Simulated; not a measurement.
# Bi4La2Au2, r2SCAN: a self-consistent calculation at fixed positions

Program: an electronic-structure code (development build), plane waves with its own PAW datasets. The cell matches entry 1561799 of the Crystallography Open Database, at 1.041 times its volume per atom.

## Input

Lengths are in Å, energies in eV and positions fractional. Keys for the starting density, mixing and convergence are left out.

```yaml
crystal:
  lattice:
    - [4.684839, 0.0, 0.0]
    - [0.0, 4.684839, 0.0]
    - [0.0, 0.0, 10.068907]
  atoms:
    - { symbol: Bi, position: [0.25, 0.25, 0.818] }
    - { symbol: Bi, position: [0.75, 0.75, 0.182] }
    - { symbol: La, position: [0.75, 0.75, 0.7622] }
    - { symbol: La, position: [0.25, 0.25, 0.2378] }
    - { symbol: Bi, position: [0.75, 0.25, 0.5] }
    - { symbol: Bi, position: [0.25, 0.75, 0.5] }
    - { symbol: Au, position: [0.75, 0.25, 0.0] }
    - { symbol: Au, position: [0.25, 0.75, 0.0] }
kpoints:
  mp_grid: { grid: [4, 4, 2], shift: [0.5, 0.5, 0.0] }
magnetization:
  spin_polarized: false
scf:
  occupations: { method: gaussian, width: 0.0453 }
  lower_state_search: "off"
hamiltonian:
  pseudopotentials: { kind: paw }
  xc: r2scan
basis:
  ecutwfc: 500
```

## Result

- Free energy: -88506.4119 eV per cell, -11063.3015 eV per atom (its zero depends on the PAW datasets)
- Energy extrapolated to zero smearing: -88506.4119 eV per cell
- Valence electrons: 120
- k-points at the start of the run: 6
- Spin: not polarised

Electrons near each atom are the smooth valence density's integral over a sphere (radii in Å: Bi 1.40, La 1.40, Au 1.40). The spheres may overlap, only waves up to 11 Å⁻¹ are summed, and the values aren't ionic charges.

| Atom | Electrons |
|---|---|
| Bi 1 | 12.94 |
| Bi 2 | 12.94 |
| La 3 | 8.18 |
| La 4 | 8.18 |
| Bi 5 | 12.87 |
| Bi 6 | 12.87 |
| Au 7 | 17.87 |
| Au 8 | 17.87 |

Long-wave Fourier components of the smooth valence density, as its integral over the cell times exp(-iG·r), in electrons:

| h k l | d, Å | Re | Im |
|---|---|---|---|
| 0 0 1 | 10.069 | 21.3 | 0.00 |
| 0 0 2 | 5.035 | 25.4 | 0.00 |
| 0 1 1 | 4.248 | 6.82 | 0.00 |
| 0 1 -1 | 4.248 | -6.82 | 0.00 |
| 1 0 1 | 4.248 | 6.82 | 0.00 |
| 1 0 -1 | 4.248 | -6.82 | 0.00 |
| 0 1 2 | 3.430 | 12.1 | 0.00 |
| 0 1 -2 | 3.430 | -12.1 | 0.00 |
| 1 0 2 | 3.430 | 12.1 | 0.00 |
| 1 0 -2 | 3.430 | -12.1 | 0.00 |
| 0 0 3 | 3.356 | -11.0 | 0.00 |
| 1 1 0 | 3.313 | 16.4 | 0.00 |
| 1 -1 0 | 3.313 | -16.4 | 0.00 |
| 1 1 1 | 3.147 | 0.31 | 0.00 |

This state isn't known to be the ground state.
